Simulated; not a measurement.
# Gd8, PBE: a self-consistent calculation at fixed positions

Program: an electronic-structure code (development build), plane waves with its own PAW datasets. The cell is strained, with displaced atoms. It was generated, and needn't be a real material.

## Input

Lengths are in Å, energies in eV and positions fractional. Keys for the starting density, mixing and convergence are left out.

```yaml
crystal:
  lattice:
    - [5.466039, 3.226423, -0.023331]
    - [-3.567332, 6.320007, 0.076877]
    - [3.575734, 0.07544, 5.764693]
  atoms:
    - { symbol: Gd, position: [0.085135, 0.303723, 0.241053] }
    - { symbol: Gd, position: [0.057561, 0.809573, 0.253393] }
    - { symbol: Gd, position: [0.568767, 0.05928, 0.250343] }
    - { symbol: Gd, position: [0.599205, 0.574477, 0.302877] }
    - { symbol: Gd, position: [0.460899, 0.414024, 0.714262] }
    - { symbol: Gd, position: [0.514379, 0.87111, 0.760133] }
    - { symbol: Gd, position: [0.980934, 0.208983, 0.760283] }
    - { symbol: Gd, position: [0.927608, 0.671852, 0.7857] }
kpoints:
  mp_grid: { grid: [3, 3, 3], shift: [0.0, 0.0, 0.5] }
magnetization:
  spin_polarized: false
scf:
  occupations: { method: fermi_dirac }
  lower_state_search: "off"
hamiltonian:
  pseudopotentials: { kind: paw }
  xc: pbe
basis:
  ecutwfc: 420
```

## Result

- Free energy: -74601.3589 eV per cell, -9325.1699 eV per atom (its zero depends on the PAW datasets)
- Energy extrapolated to zero smearing: -74598.1912 eV per cell
- Valence electrons: 144
- k-points at the start of the run: 14
- Spin: not polarised

Electrons near each atom are the smooth valence density's integral over a sphere (radii in Å: Gd 1.40). The spheres may overlap, only waves up to 11 Å⁻¹ are summed, and the values aren't ionic charges.

| Atom | Electrons |
|---|---|
| Gd 1 | 15.85 |
| Gd 2 | 15.87 |
| Gd 3 | 15.88 |
| Gd 4 | 15.95 |
| Gd 5 | 15.93 |
| Gd 6 | 15.95 |
| Gd 7 | 15.86 |
| Gd 8 | 15.91 |

Long-wave Fourier components of the smooth valence density, as its integral over the cell times exp(-iG·r), in electrons:

| h k l | d, Å | Re | Im |
|---|---|---|---|
| 0 1 0 | 6.966 | -5.01 | 3.22 |
| 0 0 1 | 5.795 | -2.54 | 0.07 |
| 1 0 0 | 5.584 | -0.03 | 8.25 |
| 1 0 1 | 5.548 | 6.34 | -3.59 |
| 0 1 -1 | 5.233 | 7.03 | 8.12 |
| 1 1 0 | 4.714 | -11.5 | -5.16 |
| 1 -1 1 | 4.618 | -16.5 | 4.93 |
| 1 1 1 | 4.107 | -3.46 | -0.35 |
| 1 -1 0 | 4.070 | 8.34 | 4.82 |
| 0 1 1 | 3.944 | 4.40 | -5.11 |
| 0 2 0 | 3.483 | -14.0 | 4.48 |
| 0 2 -1 | 3.441 | 2.06 | 8.38 |
| 1 1 -1 | 3.329 | -9.97 | 2.75 |
| 1 0 -1 | 3.311 | 11.4 | 1.62 |

This state isn't known to be the ground state.
